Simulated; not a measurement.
# Bi2TiCl6, r2SCAN: a self-consistent calculation at fixed positions

Program: an electronic-structure code (development build), plane waves with its own PAW datasets. The cell is a known structure type with other elements put in, at an estimated volume. It was generated, and needn't be a real material.

## Input

Lengths are in Å, energies in eV and positions fractional. Keys for the starting density, mixing and convergence are left out.

```yaml
crystal:
  lattice:
    - [0.0, 4.828145, 4.828145]
    - [4.828145, 0.0, 4.828145]
    - [4.828145, 4.828145, 0.0]
  atoms:
    - { symbol: Bi, position: [0.25, 0.25, 0.25] }
    - { symbol: Bi, position: [0.75, 0.75, 0.75] }
    - { symbol: Ti, position: [0.0, 0.0, 0.0] }
    - { symbol: Cl, position: [0.76, 0.24, 0.24] }
    - { symbol: Cl, position: [0.24, 0.76, 0.24] }
    - { symbol: Cl, position: [0.24, 0.76, 0.76] }
    - { symbol: Cl, position: [0.76, 0.24, 0.76] }
    - { symbol: Cl, position: [0.24, 0.24, 0.76] }
    - { symbol: Cl, position: [0.76, 0.76, 0.24] }
kpoints:
  mp_grid: { grid: [3, 3, 3], shift: [0.0, 0.0, 0.0] }
magnetization:
  spin_polarized: false
scf:
  occupations: { method: fermi_dirac }
  lower_state_search: "off"
hamiltonian:
  pseudopotentials: { kind: paw }
  xc: r2scan
basis:
  ecutwfc: 500
```

## Result

- Free energy: -33835.8111 eV per cell, -3759.5346 eV per atom (its zero depends on the PAW datasets)
- Energy extrapolated to zero smearing: -33835.6376 eV per cell
- Valence electrons: 84
- k-points at the start of the run: 4
- Spin: not polarised

Electrons near each atom are the smooth valence density's integral over a sphere (radii in Å: Bi 1.40, Ti 1.40, Cl 1.28). The spheres may overlap, only waves up to 11 Å⁻¹ are summed, and the values aren't ionic charges.

| Atom | Electrons |
|---|---|
| Bi 1 | 12.49 |
| Bi 2 | 12.49 |
| Ti 3 | 11.25 |
| Cl 4 | 6.23 |
| Cl 5 | 6.23 |
| Cl 6 | 6.23 |
| Cl 7 | 6.23 |
| Cl 8 | 6.23 |
| Cl 9 | 6.23 |

Long-wave Fourier components of the smooth valence density, as its integral over the cell times exp(-iG·r), in electrons:

| h k l | d, Å | Re | Im |
|---|---|---|---|
| 0 0 1 | 5.575 | 12.1 | 0.00 |
| 0 1 0 | 5.575 | 12.1 | 0.00 |
| 1 0 0 | 5.575 | 12.1 | 0.00 |
| 1 1 1 | 5.575 | 12.1 | 0.00 |
| 0 1 1 | 4.828 | -2.03 | 0.00 |
| 1 0 1 | 4.828 | -2.03 | 0.00 |
| 1 1 0 | 4.828 | -2.03 | 0.00 |
| 0 1 -1 | 3.414 | 17.4 | 0.00 |
| 1 0 -1 | 3.414 | 17.4 | 0.00 |
| 1 1 2 | 3.414 | 17.4 | 0.00 |
| 1 2 1 | 3.414 | 17.4 | 0.00 |
| 1 -1 0 | 3.414 | 17.4 | 0.00 |
| 2 1 1 | 3.414 | 17.4 | 0.00 |
| 0 1 2 | 2.912 | 6.58 | 0.00 |

This state isn't known to be the ground state.
